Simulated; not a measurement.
# Al4Cl2, PBE: a self-consistent calculation at fixed positions

Program: an electronic-structure code (development build), plane waves with its own PAW datasets. The cell is a known structure type with other elements put in, then strained and with its atoms displaced. It was generated, and needn't be a real material.

## Input

Lengths are in Å, energies in eV and positions fractional. Keys for the starting density, mixing and convergence are left out.

```yaml
crystal:
  lattice:
    - [-0.082918, 3.96333, 3.922101]
    - [3.97091, -0.09746, 3.936642]
    - [3.858812, 3.865773, 0.014638]
  atoms:
    - { symbol: Al, position: [0.637242, 0.596628, 0.64287] }
    - { symbol: Al, position: [0.135847, 0.624671, 0.610025] }
    - { symbol: Al, position: [0.639122, 0.6132, 0.096817] }
    - { symbol: Al, position: [0.619418, 0.107228, 0.642921] }
    - { symbol: Cl, position: [0.993988, 0.027115, 0.00642] }
    - { symbol: Cl, position: [0.219624, 0.256232, 0.245647] }
kpoints:
  mp_grid: { grid: [4, 4, 4], shift: [0.0, 0.5, 0.0] }
magnetization:
  spin_polarized: false
scf:
  occupations: { method: fermi_dirac }
  lower_state_search: "off"
hamiltonian:
  pseudopotentials: { kind: paw }
  xc: pbe
basis:
  ecutwfc: 420
```

## Result

- Free energy: -4308.2851 eV per cell, -718.0475 eV per atom (its zero depends on the PAW datasets)
- Energy extrapolated to zero smearing: -4308.2458 eV per cell
- Valence electrons: 26
- k-points at the start of the run: 32
- Spin: not polarised

Electrons near each atom are the smooth valence density's integral over a sphere (radii in Å: Al 1.40, Cl 1.28). The spheres may overlap, only waves up to 11 Å⁻¹ are summed, and the values aren't ionic charges.

| Atom | Electrons |
|---|---|
| Al 1 | 1.95 |
| Al 2 | 1.86 |
| Al 3 | 1.96 |
| Al 4 | 1.88 |
| Cl 5 | 6.13 |
| Cl 6 | 6.12 |

Long-wave Fourier components of the smooth valence density, as its integral over the cell times exp(-iG·r), in electrons:

| h k l | d, Å | Re | Im |
|---|---|---|---|
| 0 1 0 | 4.643 | 2.80 | -4.20 |
| 1 0 0 | 4.620 | 4.23 | -2.83 |
| 1 1 1 | 4.494 | 2.48 | 2.01 |
| 0 0 1 | 4.471 | 3.69 | -3.07 |
| 1 0 1 | 3.960 | -0.36 | -1.01 |
| 0 1 1 | 3.953 | -0.24 | -0.94 |
| 1 1 0 | 3.922 | -0.02 | -1.36 |
| 1 -1 0 | 2.869 | 6.63 | 1.36 |
| 1 2 1 | 2.794 | 6.30 | -0.58 |
| 2 1 1 | 2.787 | 6.26 | 0.81 |
| 0 1 -1 | 2.786 | 6.47 | -0.52 |
| 1 0 -1 | 2.774 | 6.45 | 0.95 |
| 1 1 2 | 2.731 | 6.18 | -0.08 |
| 0 2 1 | 2.420 | 2.36 | 1.49 |

This state isn't known to be the ground state.
